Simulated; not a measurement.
# Ba5Br6F4, r2SCAN: a self-consistent calculation at fixed positions

Program: an electronic-structure code (development build), plane waves with its own PAW datasets. The system is an isolated atom, molecule or cluster in a periodic box.

## Input

Lengths are in Å, energies in eV and positions fractional. Keys for the starting density, mixing and convergence are left out.

```yaml
crystal:
  lattice:
    - [14.555305, 0.0, 0.0]
    - [0.0, 13.541278, 0.0]
    - [0.0, 0.0, 14.168886]
  atoms:
    - { symbol: Ba, position: [0.480149939, 0.509683057, 0.515128953] }
    - { symbol: Br, position: [0.36126743, 0.313595152, 0.448335656] }
    - { symbol: Br, position: [0.260929827, 0.533440116, 0.575978049] }
    - { symbol: Ba, position: [0.617760391, 0.280469341, 0.377160881] }
    - { symbol: Br, position: [0.739070173, 0.480612905, 0.440798336] }
    - { symbol: F, position: [0.527752688, 0.446010787, 0.351212105] }
    - { symbol: F, position: [0.570048781, 0.348013419, 0.541528298] }
    - { symbol: Br, position: [0.442983004, 0.418393394, 0.731953997] }
    - { symbol: Ba, position: [0.705079966, 0.391001569, 0.653958079] }
    - { symbol: F, position: [0.613880787, 0.55084278, 0.630584394] }
    - { symbol: Br, position: [0.361163334, 0.615046544, 0.345716427] }
    - { symbol: Ba, position: [0.624749015, 0.587788521, 0.268046003] }
    - { symbol: F, position: [0.574137641, 0.647908337, 0.437156197] }
    - { symbol: Br, position: [0.448818145, 0.719530659, 0.622924889] }
    - { symbol: Ba, position: [0.709351622, 0.694578239, 0.549163793] }
kpoints:
  mp_grid: { grid: [1, 1, 1], shift: [0.0, 0.0, 0.0] }
magnetization:
  spin_polarized: false
scf:
  occupations: { method: cold, width: 0.0215 }
  lower_state_search: "off"
hamiltonian:
  pseudopotentials: { kind: paw }
  xc: r2scan
basis:
  ecutwfc: 500
```

## Result

- Free energy: -49836.3858 eV per cell, -3322.4257 eV per atom (its zero depends on the PAW datasets)
- Energy extrapolated to zero smearing: -49836.3828 eV per cell
- Valence electrons: 120
- k-points at the start of the run: 1
- Spin: not polarised

Electrons near each atom are the smooth valence density's integral over a sphere (radii in Å: Ba 1.40, Br 1.40, F 0.96). The spheres may overlap, only waves up to 11 Å⁻¹ are summed, and the values aren't ionic charges.

| Atom | Electrons |
|---|---|
| Ba 1 | 7.38 |
| Br 2 | 6.01 |
| Br 3 | 5.92 |
| Ba 4 | 7.27 |
| Br 5 | 6.13 |
| F 6 | 6.69 |
| F 7 | 6.70 |
| Br 8 | 6.01 |
| Ba 9 | 7.29 |
| F 10 | 6.70 |
| Br 11 | 6.00 |
| Ba 12 | 7.27 |
| F 13 | 6.70 |
| Br 14 | 6.02 |
| Ba 15 | 7.27 |

Long-wave Fourier components of the smooth valence density, as its integral over the cell times exp(-iG·r), in electrons:

| h k l | d, Å | Re | Im |
|---|---|---|---|
| 1 0 0 | 14.555 | -75.7 | 24.2 |
| 0 0 1 | 14.169 | -81.9 | -1.02 |
| 0 1 0 | 13.541 | -79.3 | 1.25 |
| 1 0 1 | 10.153 | 52.1 | -13.2 |
| 1 0 -1 | 10.153 | 47.5 | -19.5 |
| 1 1 0 | 9.914 | 49.7 | -14.4 |
| 1 -1 0 | 9.914 | 48.5 | -15.6 |
| 0 1 1 | 9.790 | 52.4 | -0.89 |
| 0 1 -1 | 9.790 | 52.1 | -0.86 |
| 1 1 1 | 8.123 | -31.2 | 6.98 |
| 1 1 -1 | 8.123 | -29.1 | 10.1 |
| 1 -1 1 | 8.123 | -33.7 | 7.51 |
| 1 -1 -1 | 8.123 | -29.2 | 13.0 |
| 2 0 0 | 7.278 | 6.97 | -21.0 |

This state isn't known to be the ground state.
